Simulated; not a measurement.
# Ba2Mn4O6, PBE +U: a self-consistent calculation at fixed positions

Program: an electronic-structure code (development build), plane waves with its own PAW datasets. The cell matches entry 2002227 of the Crystallography Open Database, at 1.007 times its volume per atom.

## Input

Lengths are in Å, energies in eV and positions fractional. Keys for the starting density, mixing and convergence are left out.

```yaml
crystal:
  lattice:
    - [-5.49663893, 2.19775342, 1.78025545]
    - [10.99327787, -4.39550683, 3.5605109]
    - [5.49663893, 2.19775342, -1.78025545]
  atoms:
    - { symbol: Ba, position: [0.5, 0.25, 0.0], spin: 0.0 }
    - { symbol: Ba, position: [0.5, 0.75, 0.0], spin: 0.0 }
    - { symbol: Mn, position: [0.5, 0.09415, 0.6883], spin: 4.5 }
    - { symbol: Mn, position: [0.5, 0.59415, 0.6883], spin: -4.5 }
    - { symbol: Mn, position: [0.5, 0.40585, 0.3117], spin: 4.5 }
    - { symbol: Mn, position: [0.5, 0.90585, 0.3117], spin: -4.5 }
    - { symbol: O, position: [0.0, 0.1015, 0.203], spin: 0.0 }
    - { symbol: O, position: [0.0, 0.6015, 0.203], spin: 0.0 }
    - { symbol: O, position: [0.0, 0.3985, 0.797], spin: 0.0 }
    - { symbol: O, position: [0.0, 0.8985, 0.797], spin: 0.0 }
    - { symbol: O, position: [0.5, 0.0, 0.5], spin: 0.0 }
    - { symbol: O, position: [0.5, 0.5, 0.5], spin: 0.0 }
kpoints:
  mp_grid: { grid: [6, 3, 5], shift: [0.0, 0.5, 0.0] }
magnetization:
  spin_polarized: true
scf:
  occupations: { method: fermi_dirac }
hamiltonian:
  pseudopotentials: { kind: paw }
  xc: pbe
  hubbard:
    projectors: all-electron-ortho-atomic
    sites: [{ species: Mn, l: d, u: 6.23, j: 0.73 }]
total_charge: -1
basis:
  ecutwfc: 420
```

## Result

- Free energy: -30887.8030 eV per cell, -2573.9836 eV per atom (its zero depends on the PAW datasets)
- Energy extrapolated to zero smearing: -30887.7681 eV per cell
- Valence electrons: 117
- k-points at the start of the run: 46
- Spin: collinear
- Total spin moment of the cell: about 0.0 μB

Electrons near each atom are the smooth valence density's integral over a sphere (radii in Å: Ba 1.40, Mn 1.40, O 0.95). The spheres may overlap, only waves up to 11 Å⁻¹ are summed, and the values aren't ionic charges. The spin moments are the program's own, from other spheres that don't overlap.

| Atom | Electrons | Spin moment, μB |
|---|---|---|
| Ba 1 | 7.50 | -0.01 |
| Ba 2 | 7.50 | 0.01 |
| Mn 3 | 14.29 | 4.08 |
| Mn 4 | 14.29 | -4.08 |
| Mn 5 | 14.29 | 4.08 |
| Mn 6 | 14.29 | -4.08 |
| O 7 | 5.70 | 0.05 |
| O 8 | 5.70 | -0.05 |
| O 9 | 5.70 | 0.05 |
| O 10 | 5.70 | -0.05 |
| O 11 | 5.67 | 0.00 |
| O 12 | 5.67 | 0.00 |

Long-wave Fourier components of the smooth valence density, as its integral over the cell times exp(-iG·r), in electrons:

| h k l | d, Å | Re | Im |
|---|---|---|---|
| 1 -2 -1 | 5.497 | -30.8 | 0.00 |
| 1 -2 0 | 4.081 | -11.7 | 0.00 |
| 0 0 1 | 4.081 | -11.7 | 0.00 |
| 0 2 0 | 3.387 | 23.7 | 0.00 |
| 1 0 -1 | 3.387 | 23.7 | 0.00 |
| 2 -4 -1 | 2.815 | 20.3 | 0.00 |
| 1 -2 -2 | 2.815 | 20.3 | 0.00 |
| 0 2 -1 | 2.767 | -36.5 | 0.00 |
| 1 0 0 | 2.767 | -36.5 | 0.00 |
| 2 -4 -2 | 2.748 | 21.7 | 0.00 |
| 1 -4 -1 | 2.554 | -43.4 | 0.00 |
| 2 -2 -2 | 2.554 | -43.4 | 0.00 |
| 0 2 1 | 2.471 | 0.93 | 0.00 |
| 1 -4 0 | 2.471 | 0.93 | 0.00 |

This state isn't known to be the ground state.
